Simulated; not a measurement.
# FeO2, r2SCAN: a self-consistent calculation at fixed positions

Program: an electronic-structure code (development build), plane waves with its own PAW datasets. The system is an isolated atom, molecule or cluster in a periodic box.

## Input

Lengths are in Å, energies in eV and positions fractional. Keys for the starting density, mixing and convergence are left out.

```yaml
crystal:
  lattice:
    - [10.828339, 0.0, 0.0]
    - [0.0, 10.828339, 0.0]
    - [0.0, 0.0, 10.828339]
  atoms:
    - { symbol: Fe, position: [0.5, 0.5, 0.5] }
    - { symbol: O, position: [0.5, 0.5, 0.327489764] }
    - { symbol: O, position: [0.324923856, 0.5, 0.543812123] }
kpoints:
  mp_grid: { grid: [1, 1, 1], shift: [0.0, 0.0, 0.0] }
magnetization:
  spin_polarized: false
scf:
  occupations: { method: fermi_dirac }
  lower_state_search: "off"
hamiltonian:
  pseudopotentials: { kind: paw }
  xc: r2scan
basis:
  ecutwfc: 500
```

## Result

- Free energy: -5612.2185 eV per cell, -1870.7395 eV per atom (its zero depends on the PAW datasets)
- Energy extrapolated to zero smearing: -5612.0733 eV per cell
- Valence electrons: 28
- k-points at the start of the run: 1
- Spin: not polarised

Electrons near each atom are the smooth valence density's integral over a sphere (radii in Å: Fe 1.40, O 0.95). The spheres may overlap, only waves up to 11 Å⁻¹ are summed, and the values aren't ionic charges.

| Atom | Electrons |
|---|---|
| Fe 1 | 15.32 |
| O 2 | 5.33 |
| O 3 | 5.29 |

Long-wave Fourier components of the smooth valence density, as its integral over the cell times exp(-iG·r), in electrons:

| h k l | d, Å | Re | Im |
|---|---|---|---|
| 0 0 1 | 10.828 | -23.7 | -3.83 |
| 0 1 0 | 10.828 | -27.2 | 0.00 |
| 1 0 0 | 10.828 | -23.9 | -5.57 |
| 0 1 1 | 7.657 | 23.0 | 3.71 |
| 0 1 -1 | 7.657 | 23.0 | -3.71 |
| 1 0 1 | 7.657 | 21.4 | 9.78 |
| 1 0 -1 | 7.657 | 18.5 | 0.60 |
| 1 1 0 | 7.657 | 23.2 | 5.39 |
| 1 -1 0 | 7.657 | 23.2 | 5.39 |
| 1 1 1 | 6.252 | -20.8 | -9.48 |
| 1 1 -1 | 6.252 | -18.0 | -0.58 |
| 1 -1 1 | 6.252 | -20.8 | -9.48 |
| 1 -1 -1 | 6.252 | -18.0 | -0.58 |
| 0 0 2 | 5.414 | 15.5 | 1.85 |

This state isn't known to be the ground state.
